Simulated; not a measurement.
# PLiS4Zn, r2SCAN: a self-consistent calculation at fixed positions

Program: an electronic-structure code (development build), plane waves with its own PAW datasets. The cell matches entry 1531663 of the Crystallography Open Database, at 1.002 times its volume per atom.

## Input

Lengths are in Å, energies in eV and positions fractional. Keys for the starting density, mixing and convergence are left out.

```yaml
crystal:
  lattice:
    - [0.0, 5.741476, 0.0]
    - [5.741476, 0.0, 0.0]
    - [2.870738, 2.870738, -4.4597]
  atoms:
    - { symbol: P, position: [0.75, 0.25, 0.5] }
    - { symbol: Li, position: [0.5, 0.5, 0.0] }
    - { symbol: S, position: [0.412, 0.9223, 0.7304] }
    - { symbol: S, position: [0.0777, 0.1424, 0.2696] }
    - { symbol: S, position: [0.8576, 0.3473, 0.7304] }
    - { symbol: S, position: [0.6527, 0.588, 0.2696] }
    - { symbol: Zn, position: [0.0, 0.0, 0.0] }
kpoints:
  mp_grid: { grid: [4, 4, 4], shift: [0.0, 0.0, 0.0] }
magnetization:
  spin_polarized: false
scf:
  occupations: { method: fermi_dirac }
  lower_state_search: "off"
hamiltonian:
  pseudopotentials: { kind: paw }
  xc: r2scan
basis:
  ecutwfc: 500
```

## Result

- Free energy: -7918.7656 eV per cell, -1131.2522 eV per atom (its zero depends on the PAW datasets)
- Energy extrapolated to zero smearing: -7918.7656 eV per cell
- Valence electrons: 44
- k-points at the start of the run: 14
- Spin: not polarised

Electrons near each atom are the smooth valence density's integral over a sphere (radii in Å: P 1.39, Li 1.40, S 1.32, Zn 1.40). The spheres may overlap, only waves up to 11 Å⁻¹ are summed, and the values aren't ionic charges.

| Atom | Electrons |
|---|---|
| P 1 | 5.60 |
| Li 2 | 2.89 |
| S 3 | 5.51 |
| S 4 | 5.51 |
| S 5 | 5.51 |
| S 6 | 5.51 |
| Zn 7 | 11.42 |

Long-wave Fourier components of the smooth valence density, as its integral over the cell times exp(-iG·r), in electrons:

| h k l | d, Å | Re | Im |
|---|---|---|---|
| 0 1 0 | 4.828 | 8.18 | -5.77 |
| 0 1 1 | 4.828 | 8.18 | 5.77 |
| 1 0 0 | 4.828 | 8.18 | 5.77 |
| 1 0 1 | 4.828 | 8.18 | -5.77 |
| 0 0 1 | 4.460 | 7.07 | 0.00 |
| 1 1 1 | 4.060 | 8.50 | 0.00 |
| 1 -1 0 | 4.060 | 8.50 | 0.00 |
| 1 1 0 | 3.002 | 11.9 | -10.0 |
| 1 1 2 | 3.002 | 11.9 | 10.0 |
| 1 -1 1 | 3.002 | 11.9 | -10.0 |
| 1 -1 -1 | 3.002 | 11.9 | 10.0 |
| 0 2 1 | 2.871 | 2.61 | 0.00 |
| 2 0 1 | 2.871 | 2.61 | 0.00 |
| 0 1 2 | 2.640 | 5.85 | -0.04 |

This state isn't known to be the ground state.
